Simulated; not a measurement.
# Y2P2O8, PBE: a self-consistent calculation at fixed positions

Program: an electronic-structure code (development build), plane waves with its own PAW datasets. The cell is a known structure type with other elements put in, then strained and with its atoms displaced. It was generated, and needn't be a real material.

## Input

Lengths are in Å, energies in eV and positions fractional. Keys for the starting density, mixing and convergence are left out.

```yaml
crystal:
  lattice:
    - [-3.439159, 3.445965, 3.269087]
    - [3.388988, -3.390396, 3.152873]
    - [3.339589, 3.290826, -3.208013]
  atoms:
    - { symbol: "Y", position: [0.994504, 0.006505, 0.99257] }
    - { symbol: "Y", position: [0.737613, 0.225259, 0.47587] }
    - { symbol: P, position: [0.532386, 0.499093, 0.006189] }
    - { symbol: P, position: [0.267296, 0.772315, 0.506323] }
    - { symbol: O, position: [0.442406, 0.270329, 0.159376] }
    - { symbol: O, position: [0.037641, 0.362923, 0.339246] }
    - { symbol: O, position: [0.132283, 0.299481, 0.810305] }
    - { symbol: O, position: [0.063222, 0.718693, 0.672232] }
    - { symbol: O, position: [0.289155, 0.970046, 0.348667] }
    - { symbol: O, position: [0.691585, 0.522805, 0.819619] }
    - { symbol: O, position: [0.655485, 0.951001, 0.689076] }
    - { symbol: O, position: [0.707361, 0.866612, 0.185875] }
kpoints:
  mp_grid: { grid: [4, 4, 4], shift: [0.5, 0.0, 0.5] }
magnetization:
  spin_polarized: false
scf:
  occupations: { method: fermi_dirac }
  lower_state_search: "off"
hamiltonian:
  pseudopotentials: { kind: paw }
  xc: pbe
basis:
  ecutwfc: 420
```

## Result

- Free energy: -13755.5296 eV per cell, -1146.2941 eV per atom (its zero depends on the PAW datasets)
- Energy extrapolated to zero smearing: -13755.5295 eV per cell
- Valence electrons: 80
- k-points at the start of the run: 32
- Spin: not polarised

Electrons near each atom are the smooth valence density's integral over a sphere (radii in Å: Y 1.40, P 1.39, O 0.95). The spheres may overlap, only waves up to 11 Å⁻¹ are summed, and the values aren't ionic charges.

| Atom | Electrons |
|---|---|
| Y 1 | 9.40 |
| Y 2 | 9.36 |
| P 3 | 6.47 |
| P 4 | 6.14 |
| O 5 | 5.74 |
| O 6 | 5.69 |
| O 7 | 5.67 |
| O 8 | 5.71 |
| O 9 | 5.81 |
| O 10 | 5.81 |
| O 11 | 5.76 |
| O 12 | 5.80 |

Long-wave Fourier components of the smooth valence density, as its integral over the cell times exp(-iG·r), in electrons:

| h k l | d, Å | Re | Im |
|---|---|---|---|
| 1 -1 0 | 4.830 | 1.49 | 0.97 |
| 0 0 1 | 4.690 | -1.16 | 0.47 |
| 1 0 0 | 4.688 | 5.14 | 5.79 |
| 1 0 -1 | 4.681 | 3.71 | -5.15 |
| 0 1 0 | 4.608 | 8.08 | -6.94 |
| 0 1 -1 | 4.607 | 5.52 | 6.19 |
| 1 -1 1 | 3.367 | 23.1 | 0.15 |
| 1 -1 -1 | 3.363 | 24.2 | -1.81 |
| 1 1 -1 | 3.210 | 0.94 | -1.77 |
| 2 -1 0 | 2.777 | -7.12 | 6.83 |
| 2 -1 -1 | 2.775 | -1.58 | -3.93 |
| 1 -2 1 | 2.729 | -5.10 | -2.96 |
| 1 -2 0 | 2.728 | -3.66 | 4.43 |
| 1 0 1 | 2.709 | -3.83 | 4.98 |

This state isn't known to be the ground state.
